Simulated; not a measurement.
# SbBiRb2Cl6, PBE: a self-consistent calculation at fixed positions

Program: an electronic-structure code (development build), plane waves with its own PAW datasets. The cell is a known structure type with other elements put in, at an estimated volume. It was generated, and needn't be a real material.

## Input

Lengths are in Å, energies in eV and positions fractional. Keys for the starting density, mixing and convergence are left out.

```yaml
crystal:
  lattice:
    - [0.0, 5.445488, 5.445488]
    - [5.445488, 0.0, 5.445488]
    - [5.445488, 5.445488, 0.0]
  atoms:
    - { symbol: Sb, position: [0.0, 0.0, 0.0] }
    - { symbol: Bi, position: [0.5, 0.5, 0.5] }
    - { symbol: Rb, position: [0.25, 0.25, 0.25] }
    - { symbol: Rb, position: [0.75, 0.75, 0.75] }
    - { symbol: Cl, position: [0.7477, 0.2523, 0.2523] }
    - { symbol: Cl, position: [0.2523, 0.7477, 0.2523] }
    - { symbol: Cl, position: [0.2523, 0.7477, 0.7477] }
    - { symbol: Cl, position: [0.7477, 0.2523, 0.7477] }
    - { symbol: Cl, position: [0.2523, 0.2523, 0.7477] }
    - { symbol: Cl, position: [0.7477, 0.7477, 0.2523] }
kpoints:
  mp_grid: { grid: [3, 3, 3], shift: [0.0, 0.0, 0.0] }
magnetization:
  spin_polarized: false
scf:
  occupations: { method: fermi_dirac, width: 0.0567 }
  lower_state_search: "off"
hamiltonian:
  pseudopotentials: { kind: paw }
  xc: pbe
basis:
  ecutwfc: 420
```

## Result

- Free energy: -31903.8290 eV per cell, -3190.3829 eV per atom (its zero depends on the PAW datasets)
- Energy extrapolated to zero smearing: -31903.8217 eV per cell
- Valence electrons: 90
- k-points at the start of the run: 4
- Spin: not polarised

Electrons near each atom are the smooth valence density's integral over a sphere (radii in Å: Sb 1.40, Bi 1.40, Rb 1.40, Cl 1.28). The spheres may overlap, only waves up to 11 Å⁻¹ are summed, and the values aren't ionic charges.

| Atom | Electrons |
|---|---|
| Sb 1 | 12.91 |
| Bi 2 | 12.76 |
| Rb 3 | 7.42 |
| Rb 4 | 7.42 |
| Cl 5 | 6.21 |
| Cl 6 | 6.21 |
| Cl 7 | 6.21 |
| Cl 8 | 6.21 |
| Cl 9 | 6.21 |
| Cl 10 | 6.21 |

Long-wave Fourier components of the smooth valence density, as its integral over the cell times exp(-iG·r), in electrons:

| h k l | d, Å | Re | Im |
|---|---|---|---|
| 0 1 0 | 6.288 | -0.17 | 0.00 |
| 1 0 0 | 6.288 | -0.17 | 0.00 |
| 1 1 1 | 6.288 | -0.17 | 0.00 |
| 0 0 1 | 6.288 | -0.17 | 0.00 |
| 0 1 1 | 5.446 | 22.3 | 0.00 |
| 1 0 1 | 5.446 | 22.3 | 0.00 |
| 1 1 0 | 5.446 | 22.3 | 0.00 |
| 1 -1 0 | 3.850 | 21.6 | 0.00 |
| 1 2 1 | 3.850 | 21.6 | 0.00 |
| 2 1 1 | 3.850 | 21.6 | 0.00 |
| 0 1 -1 | 3.850 | 21.6 | 0.00 |
| 1 0 -1 | 3.850 | 21.6 | 0.00 |
| 1 1 2 | 3.850 | 21.6 | 0.00 |
| 0 2 1 | 3.284 | 0.98 | 0.00 |

This state isn't known to be the ground state.
